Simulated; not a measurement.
# Pd6Lu2B2, a composed functional: a self-consistent calculation at fixed positions

Program: an electronic-structure code (development build), plane waves with its own PAW datasets. The cell is strained, with displaced atoms. It was generated, and needn't be a real material.

## Input

Lengths are in Å, energies in eV and positions fractional. Keys for the starting density, mixing and convergence are left out.

```yaml
crystal:
  lattice:
    - [8.407743, 0.063548, -0.024024]
    - [0.031774, 4.163504, 0.029715]
    - [-0.012012, 0.029715, 4.169867]
  atoms:
    - { symbol: Pd, position: [0.001211, 0.504906, 0.499891] }
    - { symbol: Pd, position: [0.49183, 0.505511, 0.49759] }
    - { symbol: Pd, position: [0.247709, 0.998953, 0.501634] }
    - { symbol: Pd, position: [0.745766, 0.016216, 0.497407] }
    - { symbol: Pd, position: [0.246999, 0.504584, 0.996843] }
    - { symbol: Pd, position: [0.748664, 0.502088, 0.992682] }
    - { symbol: Lu, position: [0.996756, 0.014539, 0.000893] }
    - { symbol: Lu, position: [0.504339, 0.994879, 0.004423] }
    - { symbol: B, position: [0.247177, 0.502818, 0.499666] }
    - { symbol: B, position: [0.74659, 0.50222, 0.509489] }
kpoints:
  mp_grid: { grid: [2, 4, 4], shift: [0.5, 0.5, 0.0] }
magnetization:
  spin_polarized: false
scf:
  occupations: { method: fermi_dirac }
  lower_state_search: "off"
hamiltonian:
  pseudopotentials: { kind: paw }
  xc: { exchange: r2scan, correlation: pbesol }
basis:
  ecutwfc: 500
```

## Result

- Free energy: -71794.7462 eV per cell, -7179.4746 eV per atom (its zero depends on the PAW datasets)
- Energy extrapolated to zero smearing: -71794.6687 eV per cell
- Valence electrons: 164
- k-points at the start of the run: 16
- Spin: not polarised

Electrons near each atom are the smooth valence density's integral over a sphere (radii in Å: Pd 1.40, Lu 1.40, B 1.15). The spheres may overlap, only waves up to 11 Å⁻¹ are summed, and the values aren't ionic charges.

| Atom | Electrons |
|---|---|
| Pd 1 | 17.65 |
| Pd 2 | 17.66 |
| Pd 3 | 17.67 |
| Pd 4 | 17.68 |
| Pd 5 | 17.66 |
| Pd 6 | 17.68 |
| Lu 7 | 22.86 |
| Lu 8 | 22.86 |
| B 9 | 3.43 |
| B 10 | 3.35 |

Long-wave Fourier components of the smooth valence density, as its integral over the cell times exp(-iG·r), in electrons:

| h k l | d, Å | Re | Im |
|---|---|---|---|
| 1 0 0 | 8.407 | -0.01 | 0.12 |
| 2 0 0 | 4.204 | 7.49 | -1.15 |
| 0 0 1 | 4.170 | 7.55 | 0.07 |
| 0 1 0 | 4.163 | 7.43 | -0.95 |
| 1 1 0 | 3.753 | 1.35 | -0.75 |
| 1 0 -1 | 3.744 | 0.41 | 1.08 |
| 1 0 1 | 3.727 | 0.20 | 2.34 |
| 1 -1 0 | 3.708 | -2.11 | 4.00 |
| 2 1 0 | 2.981 | 13.6 | -1.14 |
| 2 0 -1 | 2.969 | 13.5 | 0.71 |
| 0 1 1 | 2.967 | 13.5 | -1.52 |
| 2 0 1 | 2.951 | 13.5 | -2.36 |
| 2 -1 0 | 2.936 | 13.5 | -1.78 |
| 0 1 -1 | 2.925 | 13.5 | 1.08 |

This state isn't known to be the ground state.
